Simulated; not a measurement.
# B3NaBa4N6, LDA: a self-consistent calculation at fixed positions

Program: an electronic-structure code (development build), plane waves with its own PAW datasets. The cell is strained, with displaced atoms. It was generated, and needn't be a real material.

## Input

Lengths are in Å, energies in eV and positions fractional. Keys for the starting density, mixing and convergence are left out.

```yaml
crystal:
  lattice:
    - [-3.955641, 4.133894, 4.147945]
    - [3.989797, -3.871472, 3.919679]
    - [3.842003, 3.757833, -3.885523]
  atoms:
    - { symbol: B, position: [0.00378, 0.506151, 0.505062] }
    - { symbol: B, position: [0.494057, 0.999658, 0.498315] }
    - { symbol: B, position: [0.496078, 0.504135, 0.001308] }
    - { symbol: Na, position: [0.00204, 0.99964, 5.5e-05] }
    - { symbol: Ba, position: [0.501446, 0.50284, 0.501741] }
    - { symbol: Ba, position: [0.504417, 0.005381, 0.00689] }
    - { symbol: Ba, position: [0.99041, 0.993293, 0.49154] }
    - { symbol: Ba, position: [0.999662, 0.495093, 0.001698] }
    - { symbol: "N", position: [0.00218, 0.331183, 0.33087] }
    - { symbol: "N", position: [0.331198, 0.998993, 0.326744] }
    - { symbol: "N", position: [0.009072, 0.678315, 0.678192] }
    - { symbol: "N", position: [0.669296, 0.000889, 0.657508] }
    - { symbol: "N", position: [0.339519, 0.334622, 0.00013] }
    - { symbol: "N", position: [0.671357, 0.670925, 0.006156] }
kpoints:
  mp_grid: { grid: [3, 3, 4], shift: [0.5, 0.5, 0.0] }
magnetization:
  spin_polarized: false
scf:
  occupations: { method: fermi_dirac, width: 0.072 }
  lower_state_search: "off"
hamiltonian:
  pseudopotentials: { kind: paw }
  xc: lda
basis:
  ecutwfc: 420
```

## Result

- Free energy: -27291.9072 eV per cell, -1949.4219 eV per atom (its zero depends on the PAW datasets)
- Energy extrapolated to zero smearing: -27291.9072 eV per cell
- Valence electrons: 88
- k-points at the start of the run: 19
- Spin: not polarised

Electrons near each atom are the smooth valence density's integral over a sphere (radii in Å: B 1.15, Na 1.40, Ba 1.40, N 1.02). The spheres may overlap, only waves up to 11 Å⁻¹ are summed, and the values aren't ionic charges.

| Atom | Electrons |
|---|---|
| B 1 | 4.37 |
| B 2 | 4.56 |
| B 3 | 4.43 |
| Na 4 | 8.34 |
| Ba 5 | 7.38 |
| Ba 6 | 7.38 |
| Ba 7 | 7.40 |
| Ba 8 | 7.39 |
| N 9 | 5.01 |
| N 10 | 5.06 |
| N 11 | 5.04 |
| N 12 | 5.05 |
| N 13 | 5.06 |
| N 14 | 5.01 |

Long-wave Fourier components of the smooth valence density, as the integral over the cell of the density times exp(-iG·r), in electrons:

| h k l | d, Å | Re | Im |
|---|---|---|---|
| 1 0 0 | 5.827 | 5.86 | 0.24 |
| 0 1 0 | 5.642 | 6.24 | 0.36 |
| 1 -1 0 | 5.636 | 6.04 | 0.11 |
| 1 0 -1 | 5.586 | 5.74 | -0.56 |
| 0 0 1 | 5.473 | 6.07 | -0.94 |
| 0 1 -1 | 5.455 | 5.54 | 0.10 |
| 1 1 -1 | 4.027 | 4.61 | -0.99 |
| 1 -1 1 | 3.938 | 4.68 | -0.75 |
| 1 -1 -1 | 3.914 | 4.26 | -0.48 |
| 2 0 -1 | 3.340 | -5.73 | 0.12 |
| 1 1 0 | 3.329 | -5.63 | 0.82 |
| 2 -1 0 | 3.325 | -6.46 | 0.51 |
| 2 -1 -1 | 3.271 | -6.34 | 0.09 |
| 1 0 1 | 3.268 | -5.48 | -0.01 |

This state isn't known to be the ground state.
